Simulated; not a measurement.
# Rh3ZrH4Sr, PBE: a self-consistent calculation at fixed positions

Program: an electronic-structure code (development build), plane waves with its own PAW datasets. The cell is a stack of two films. It was generated, and needn't be a real material.

## Input

Lengths are in Å, energies in eV and positions fractional. Keys for the starting density, mixing and convergence are left out.

```yaml
crystal:
  lattice:
    - [4.875181, -0.037868, -0.014003]
    - [0.030991, -4.012946, -0.032662]
    - [-0.020508, 0.058452, 7.05697]
  atoms:
    - { symbol: Rh, position: [0.048017, 0.984682, 0.27751] }
    - { symbol: Rh, position: [0.30514, 0.451324, 0.114986] }
    - { symbol: Rh, position: [0.819812, 0.489427, 0.104655] }
    - { symbol: Zr, position: [0.523914, 0.961244, 0.291854] }
    - { symbol: H, position: [0.401317, 0.069178, 0.70721] }
    - { symbol: H, position: [0.177609, 0.578888, 0.867765] }
    - { symbol: H, position: [0.737235, 0.052376, 0.714024] }
    - { symbol: H, position: [0.849303, 0.586814, 0.868017] }
    - { symbol: Sr, position: [0.271613, 0.5509, 0.570703] }
kpoints:
  mp_grid: { grid: [4, 5, 3], shift: [0.5, 0.0, 0.0] }
magnetization:
  spin_polarized: false
scf:
  occupations: { method: gaussian, width: 0.0165 }
  lower_state_search: "off"
hamiltonian:
  pseudopotentials: { kind: paw }
  xc: pbe
basis:
  ecutwfc: 420
```

## Result

- Free energy: -26994.9918 eV per cell, -2999.4435 eV per atom (its zero depends on the PAW datasets)
- Energy extrapolated to zero smearing: -26994.9912 eV per cell
- Valence electrons: 77
- k-points at the start of the run: 30
- Spin: not polarised

Electrons near each atom are the smooth valence density's integral over a sphere (radii in Å: Rh 1.40, Zr 1.40, H 0.66, Sr 1.40). The spheres may overlap, only waves up to 11 Å⁻¹ are summed, and the values aren't ionic charges.

| Atom | Electrons |
|---|---|
| Rh 1 | 16.65 |
| Rh 2 | 16.58 |
| Rh 3 | 16.51 |
| Zr 4 | 10.52 |
| H 5 | 0.58 |
| H 6 | 0.60 |
| H 7 | 0.46 |
| H 8 | 0.60 |
| Sr 9 | 8.19 |

Long-wave Fourier components of the smooth valence density, as its integral over the cell times exp(-iG·r), in electrons:

| h k l | d, Å | Re | Im |
|---|---|---|---|
| 0 0 1 | 7.056 | 11.9 | -38.2 |
| 1 0 0 | 4.875 | 5.09 | -10.2 |
| 1 0 -1 | 4.021 | 3.47 | 11.7 |
| 0 1 0 | 4.012 | -10.4 | 0.50 |
| 1 0 1 | 4.000 | 1.04 | 0.31 |
| 0 0 2 | 3.528 | -11.1 | -19.3 |
| 0 1 -1 | 3.513 | -17.6 | 0.33 |
| 0 1 1 | 3.463 | -19.1 | -9.84 |
| 1 1 0 | 3.122 | 2.21 | 3.15 |
| 1 -1 0 | 3.075 | 3.82 | 1.52 |
| 1 1 -1 | 2.872 | -0.83 | -0.14 |
| 1 0 -2 | 2.866 | -0.34 | -0.90 |
| 1 0 2 | 2.850 | -6.57 | 1.71 |
| 1 1 1 | 2.838 | -8.92 | -5.34 |

This state isn't known to be the ground state.
